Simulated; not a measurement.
# V2N2, a composed functional: a self-consistent calculation at fixed positions

Program: an electronic-structure code (development build), plane waves with its own PAW datasets. The cell is a slab in vacuum. It was generated, and needn't be a real material.

## Input

Lengths are in Å, energies in eV and positions fractional. Keys for the starting density, mixing and convergence are left out.

```yaml
crystal:
  lattice:
    - [2.900393, 0.0, 0.0]
    - [1.41677, -2.523765, 0.0]
    - [0.0, 0.0, 20.35685703]
  atoms:
    - { symbol: V, position: [0.199331, 0.243619, 0.47259274] }
    - { symbol: V, position: [0.592422, 0.584176, 0.58245028] }
    - { symbol: "N", position: [0.603273, 0.551045, 0.41754972] }
    - { symbol: "N", position: [0.936716, 0.91586, 0.52949169] }
kpoints:
  mp_grid: { grid: [7, 7, 1], shift: [0.0, 0.5, 0.0] }
magnetization:
  spin_polarized: false
scf:
  occupations: { method: fermi_dirac }
  lower_state_search: "off"
hamiltonian:
  pseudopotentials: { kind: paw }
  xc: { exchange: r2scan, correlation: pbesol }
efield:
  axis: 3
  dipole_correction: true
basis:
  ecutwfc: 500
```

## Result

- Free energy: -6614.6043 eV per cell, -1653.6511 eV per atom (its zero depends on the PAW datasets)
- Energy extrapolated to zero smearing: -6614.5848 eV per cell
- Valence electrons: 36
- k-points at the start of the run: 25
- Spin: not polarised

Electrons near each atom are the smooth valence density's integral over a sphere (radii in Å: V 1.40, N 1.02). The spheres may overlap, only waves up to 11 Å⁻¹ are summed, and the values aren't ionic charges.

| Atom | Electrons |
|---|---|
| V 1 | 13.25 |
| V 2 | 12.62 |
| N 3 | 4.75 |
| N 4 | 5.23 |

Long-wave Fourier components of the smooth valence density, as its integral over the cell times exp(-iG·r), in electrons:

| h k l | d, Å | Re | Im |
|---|---|---|---|
| 0 0 1 | 20.357 | -32.9 | 2.58 |
| 0 0 2 | 10.178 | 24.8 | -4.03 |
| 0 0 3 | 6.786 | -14.3 | 3.74 |
| 0 0 4 | 5.089 | 4.19 | -1.83 |
| 0 0 5 | 4.071 | 3.08 | -1.07 |
| 0 0 6 | 3.393 | -6.51 | 4.14 |
| 0 0 7 | 2.908 | 6.39 | -6.64 |
| 0 0 8 | 2.545 | -3.90 | 8.03 |
| 1 0 0 | 2.529 | -3.26 | -0.05 |
| 0 1 0 | 2.524 | -6.05 | -1.24 |
| 1 0 1 | 2.510 | -0.15 | -1.01 |
| 1 0 -1 | 2.510 | 4.68 | 2.39 |
| 0 1 1 | 2.505 | 2.15 | 0.46 |
| 0 1 -1 | 2.505 | 7.71 | 2.97 |

This state isn't known to be the ground state.
